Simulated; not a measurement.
# Ca2H2Br2, r2SCAN: a self-consistent calculation at fixed positions

Program: an electronic-structure code (development build), plane waves with its own PAW datasets. The cell is a slab in vacuum. It was generated, and needn't be a real material.

## Input

Lengths are in Å, energies in eV and positions fractional. Keys for the starting density, mixing and convergence are left out.

```yaml
crystal:
  lattice:
    - [3.834272, 0.0, 0.0]
    - [-0.120578, -3.832473, 0.0]
    - [0.0, 0.0, 23.2617445]
  atoms:
    - { symbol: Ca, position: [0.691944, 0.960318, 0.63459318] }
    - { symbol: Ca, position: [0.130005, 0.371546, 0.54000871] }
    - { symbol: H, position: [0.143366, 0.982603, 0.59441781] }
    - { symbol: H, position: [0.687354, 0.469094, 0.58803045] }
    - { symbol: Br, position: [0.573972, 0.93797, 0.46350995] }
    - { symbol: Br, position: [0.034839, 0.486185, 0.36540682] }
kpoints:
  mp_grid: { grid: [5, 5, 1], shift: [0.0, 0.0, 0.0] }
magnetization:
  spin_polarized: false
scf:
  occupations: { method: fermi_dirac, width: 0.0659 }
  lower_state_search: "off"
hamiltonian:
  pseudopotentials: { kind: paw }
  xc: r2scan
efield:
  axis: 3
  dipole_correction: true
basis:
  ecutwfc: 500
```

## Result

- Free energy: -9263.9859 eV per cell, -1543.9977 eV per atom (its zero depends on the PAW datasets)
- Energy extrapolated to zero smearing: -9263.9570 eV per cell
- Valence electrons: 36
- k-points at the start of the run: 13
- Spin: not polarised

Electrons near each atom are the smooth valence density's integral over a sphere (radii in Å: Ca 1.40, H 0.66, Br 1.40). The spheres may overlap, only waves up to 11 Å⁻¹ are summed, and the values aren't ionic charges.

| Atom | Electrons |
|---|---|
| Ca 1 | 8.47 |
| Ca 2 | 8.46 |
| H 3 | 0.74 |
| H 4 | 0.71 |
| Br 5 | 6.02 |
| Br 6 | 5.78 |

Long-wave Fourier components of the smooth valence density, as the integral over the cell of the density times exp(-iG·r), in electrons:

| h k l | d, Å | Re | Im |
|---|---|---|---|
| 0 0 1 | 23.262 | -29.0 | 4.09 |
| 0 0 2 | 11.631 | 13.1 | -6.14 |
| 0 0 3 | 7.754 | 1.35 | 5.61 |
| 0 0 4 | 5.815 | -6.74 | -3.36 |
| 0 0 5 | 4.652 | 3.27 | 0.83 |
| 0 0 6 | 3.877 | 3.24 | 0.51 |
| 0 1 0 | 3.833 | 1.59 | -2.09 |
| 1 0 0 | 3.832 | 2.68 | 2.38 |
| 0 1 1 | 3.781 | -0.72 | 8.12 |
| 0 1 -1 | 3.781 | -0.96 | -3.38 |
| 1 0 1 | 3.781 | -5.66 | -3.29 |
| 1 0 -1 | 3.781 | 1.61 | 1.84 |
| 0 1 2 | 3.640 | -2.03 | -9.21 |
| 0 1 -2 | 3.640 | 0.10 | 3.32 |

This state isn't known to be the ground state.
